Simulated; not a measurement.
# W2B4, a composed functional: a self-consistent calculation at fixed positions

Program: an electronic-structure code (development build), plane waves with its own PAW datasets. The cell is a slab in vacuum. It was generated, and needn't be a real material.

## Input

Lengths are in Å, energies in eV and positions fractional. Keys for the starting density, mixing and convergence are left out.

```yaml
crystal:
  lattice:
    - [3.021707, 0.0, 0.0]
    - [-0.000848, -3.081735, 0.0]
    - [0.0, 0.0, 21.40367054]
  atoms:
    - { symbol: W, position: [0.602292, 0.997454, 0.47715801] }
    - { symbol: W, position: [0.087889, 0.983882, 0.60287185] }
    - { symbol: B, position: [0.591419, 0.524905, 0.39712815] }
    - { symbol: B, position: [0.084935, 0.501942, 0.51533406] }
    - { symbol: B, position: [0.089857, 0.518654, 0.43368354] }
    - { symbol: B, position: [0.565884, 0.502887, 0.55717289] }
kpoints:
  mp_grid: { grid: [6, 6, 1], shift: [0.0, 0.0, 0.0] }
magnetization:
  spin_polarized: false
scf:
  occupations: { method: cold, width: 0.0214 }
  lower_state_search: "off"
hamiltonian:
  pseudopotentials: { kind: paw }
  xc: { exchange: r2scan, correlation: pbe }
efield:
  axis: 3
  dipole_correction: true
  amplitude: 0.118
basis:
  ecutwfc: 500
```

## Result

- Free energy: -21413.1433 eV per cell, -3568.8572 eV per atom (its zero depends on the PAW datasets)
- Energy extrapolated to zero smearing: -21413.1434 eV per cell
- Valence electrons: 40
- k-points at the start of the run: 20
- Spin: not polarised

Electrons near each atom are the smooth valence density's integral over a sphere (radii in Å: W 1.40, B 1.15). The spheres may overlap, only waves up to 11 Å⁻¹ are summed, and the values aren't ionic charges.

| Atom | Electrons |
|---|---|
| W 1 | 13.00 |
| W 2 | 12.34 |
| B 3 | 2.96 |
| B 4 | 3.68 |
| B 5 | 3.54 |
| B 6 | 3.46 |

Long-wave Fourier components of the smooth valence density, as its integral over the cell times exp(-iG·r), in electrons:

| h k l | d, Å | Re | Im |
|---|---|---|---|
| 0 0 1 | 21.404 | -35.4 | 4.67 |
| 0 0 2 | 10.702 | 23.8 | -6.54 |
| 0 0 3 | 7.135 | -10.3 | 4.49 |
| 0 0 4 | 5.351 | 0.14 | 0.46 |
| 0 0 5 | 4.281 | 4.21 | -6.01 |
| 0 0 6 | 3.567 | -3.21 | 9.90 |
| 0 1 0 | 3.082 | 9.23 | 1.33 |
| 0 0 7 | 3.058 | -0.61 | -10.9 |
| 0 1 1 | 3.050 | -8.37 | 2.85 |
| 0 1 -1 | 3.050 | -7.87 | -5.07 |
| 1 0 0 | 3.022 | 0.24 | 0.45 |
| 1 0 1 | 2.992 | 3.52 | 3.18 |
| 1 0 -1 | 2.992 | -2.10 | -5.24 |
| 0 1 2 | 2.961 | 5.69 | -5.19 |

This state isn't known to be the ground state.
